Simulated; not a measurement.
# Si2CaCu2LiRhF6, r2SCAN +U: a self-consistent calculation at fixed positions

Program: an electronic-structure code (development build), plane waves with its own PAW datasets. The cell is a stack of two films. It was generated, and needn't be a real material.

## Input

Lengths are in Å, energies in eV and positions fractional. Keys for the starting density, mixing and convergence are left out.

```yaml
crystal:
  lattice:
    - [5.600404, -0.072316, 0.024406]
    - [-2.546589, -4.649375, 0.028929]
    - [0.033916, -0.066295, 7.683816]
  atoms:
    - { symbol: Si, position: [0.97482, 0.303307, 0.299381] }
    - { symbol: Si, position: [0.414807, 0.540485, 0.290168] }
    - { symbol: Ca, position: [0.207914, 0.92303, 0.295224] }
    - { symbol: Cu, position: [0.710229, 0.926967, 0.095727] }
    - { symbol: Cu, position: [0.742171, 0.444305, 0.105268] }
    - { symbol: Li, position: [0.20321, 0.059987, 0.89527] }
    - { symbol: Rh, position: [0.817152, 0.389852, 0.651829] }
    - { symbol: F, position: [0.515391, 0.350247, 0.760482] }
    - { symbol: F, position: [0.704995, 0.505826, 0.479363] }
    - { symbol: F, position: [0.648095, 0.002594, 0.5795] }
    - { symbol: F, position: [0.141746, 0.392289, 0.526213] }
    - { symbol: F, position: [0.955061, 0.236445, 0.820948] }
    - { symbol: F, position: [0.038489, 0.78345, 0.708156] }
kpoints:
  mp_grid: { grid: [4, 4, 3], shift: [0.5, 0.0, 0.0] }
magnetization:
  spin_polarized: false
scf:
  occupations: { method: fermi_dirac, width: 0.0749 }
  lower_state_search: "off"
hamiltonian:
  pseudopotentials: { kind: paw }
  xc: r2scan
  hubbard:
    projectors: all-electron-ortho-atomic
    sites:
      - { species: Cu, l: d, u_eff: 5.31 }
      - { species: Rh, l: d, u_eff: 3.27 }
basis:
  ecutwfc: 500
```

## Result

- Free energy: -27834.0941 eV per cell, -2141.0842 eV per atom (its zero depends on the PAW datasets)
- Energy extrapolated to zero smearing: -27834.0579 eV per cell
- Valence electrons: 118
- k-points at the start of the run: 24
- Spin: not polarised

Electrons near each atom are the smooth valence density's integral over a sphere (radii in Å: Si 1.40, Ca 1.40, Cu 1.40, Li 1.40, Rh 1.40, F 0.96). The spheres may overlap, only waves up to 11 Å⁻¹ are summed, and the values aren't ionic charges.

| Atom | Electrons |
|---|---|
| Si 1 | 3.61 |
| Si 2 | 3.36 |
| Ca 3 | 8.48 |
| Cu 4 | 18.43 |
| Cu 5 | 18.46 |
| Li 6 | 2.91 |
| Rh 7 | 17.92 |
| F 8 | 6.81 |
| F 9 | 6.92 |
| F 10 | 6.73 |
| F 11 | 6.74 |
| F 12 | 6.77 |
| F 13 | 6.76 |

Eigenvalues of the Hubbard occupation matrices (for one spin):

- Cu 4 3d: 0.98 0.98 0.99 0.99 0.99
- Cu 5 3d: 0.98 0.98 0.99 0.99 0.99
- Rh 7 4d: 0.32 0.34 0.97 0.98 0.99

Long-wave Fourier components of the smooth valence density, as its integral over the cell times exp(-iG·r), in electrons:

| h k l | d, Å | Re | Im |
|---|---|---|---|
| 0 0 1 | 7.683 | 0.37 | 1.33 |
| 1 0 0 | 4.946 | 8.00 | 43.0 |
| 0 1 0 | 4.681 | -12.3 | -15.0 |
| 1 -1 0 | 4.663 | -13.4 | -11.0 |
| 1 0 1 | 4.189 | -3.47 | 24.9 |
| 1 0 -1 | 4.129 | -7.40 | 5.55 |
| 0 1 1 | 4.028 | 25.7 | -3.80 |
| 1 -1 -1 | 3.990 | 4.88 | 9.75 |
| 1 -1 1 | 3.983 | 11.3 | -3.38 |
| 0 1 -1 | 3.968 | -3.95 | 12.0 |
| 0 0 2 | 3.841 | -3.65 | -38.1 |
| 1 0 2 | 3.057 | 34.1 | 16.9 |
| 1 0 -2 | 3.011 | -47.2 | 9.71 |
| 0 1 2 | 2.995 | -2.08 | 8.70 |

This state isn't known to be the ground state.
